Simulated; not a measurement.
# DyRu3H2, a composed functional: a self-consistent calculation at fixed positions

Program: an electronic-structure code (development build), plane waves with its own PAW datasets. The cell is a known structure type with other elements put in, at an estimated volume. It was generated, and needn't be a real material.

## Input

Lengths are in Å, energies in eV and positions fractional. Keys for the starting density, mixing and convergence are left out.

```yaml
crystal:
  lattice:
    - [5.526723, 0.0, 0.0]
    - [-2.763362, 4.786284, 0.0]
    - [0.0, 0.0, 3.033904]
  atoms:
    - { symbol: Dy, position: [0.0, 0.0, 0.0] }
    - { symbol: Ru, position: [0.5, 0.0, 0.5] }
    - { symbol: Ru, position: [0.5, 0.5, 0.5] }
    - { symbol: Ru, position: [0.0, 0.5, 0.5] }
    - { symbol: H, position: [0.3333, 0.6667, 0.0] }
    - { symbol: H, position: [0.6666, 0.3333, 0.0] }
kpoints:
  mp_grid: { grid: [4, 4, 6], shift: [0.0, 0.0, 0.5] }
magnetization:
  spin_polarized: false
scf:
  occupations: { method: fermi_dirac, width: 0.0209 }
  lower_state_search: standard
hamiltonian:
  pseudopotentials: { kind: paw }
  xc: { exchange: r2scan, correlation: pbesol }
basis:
  ecutwfc: 500
```

## Result

- Free energy: -28349.8408 eV per cell, -4724.9735 eV per atom (its zero depends on the PAW datasets)
- Energy extrapolated to zero smearing: -28349.8297 eV per cell
- Valence electrons: 70
- k-points at the start of the run: 21
- Spin: not polarised

Electrons near each atom are the smooth valence density's integral over a sphere (radii in Å: Dy 1.40, Ru 1.40, H 0.66). The spheres may overlap, only waves up to 11 Å⁻¹ are summed, and the values aren't ionic charges.

| Atom | Electrons |
|---|---|
| Dy 1 | 17.89 |
| Ru 2 | 15.06 |
| Ru 3 | 15.05 |
| Ru 4 | 15.05 |
| H 5 | 0.58 |
| H 6 | 0.58 |

Long-wave Fourier components of the smooth valence density, as its integral over the cell times exp(-iG·r), in electrons:

| h k l | d, Å | Re | Im |
|---|---|---|---|
| 0 1 0 | 4.786 | 2.38 | 0.00 |
| 1 0 0 | 4.786 | 2.38 | 0.00 |
| 1 -1 0 | 4.786 | 2.38 | 0.00 |
| 0 0 1 | 3.034 | -15.4 | 0.00 |
| 1 1 0 | 2.763 | 3.95 | 0.00 |
| 1 -2 0 | 2.763 | 3.95 | 0.00 |
| 2 -1 0 | 2.763 | 3.97 | 0.00 |
| 0 1 1 | 2.562 | 18.7 | 0.00 |
| 0 1 -1 | 2.562 | 18.7 | 0.00 |
| 1 0 1 | 2.562 | 18.7 | 0.00 |
| 1 0 -1 | 2.562 | 18.7 | 0.00 |
| 1 -1 1 | 2.562 | 18.7 | 0.00 |
| 1 -1 -1 | 2.562 | 18.7 | 0.00 |
| 0 2 0 | 2.393 | 32.5 | 0.00 |

This state isn't known to be the ground state.
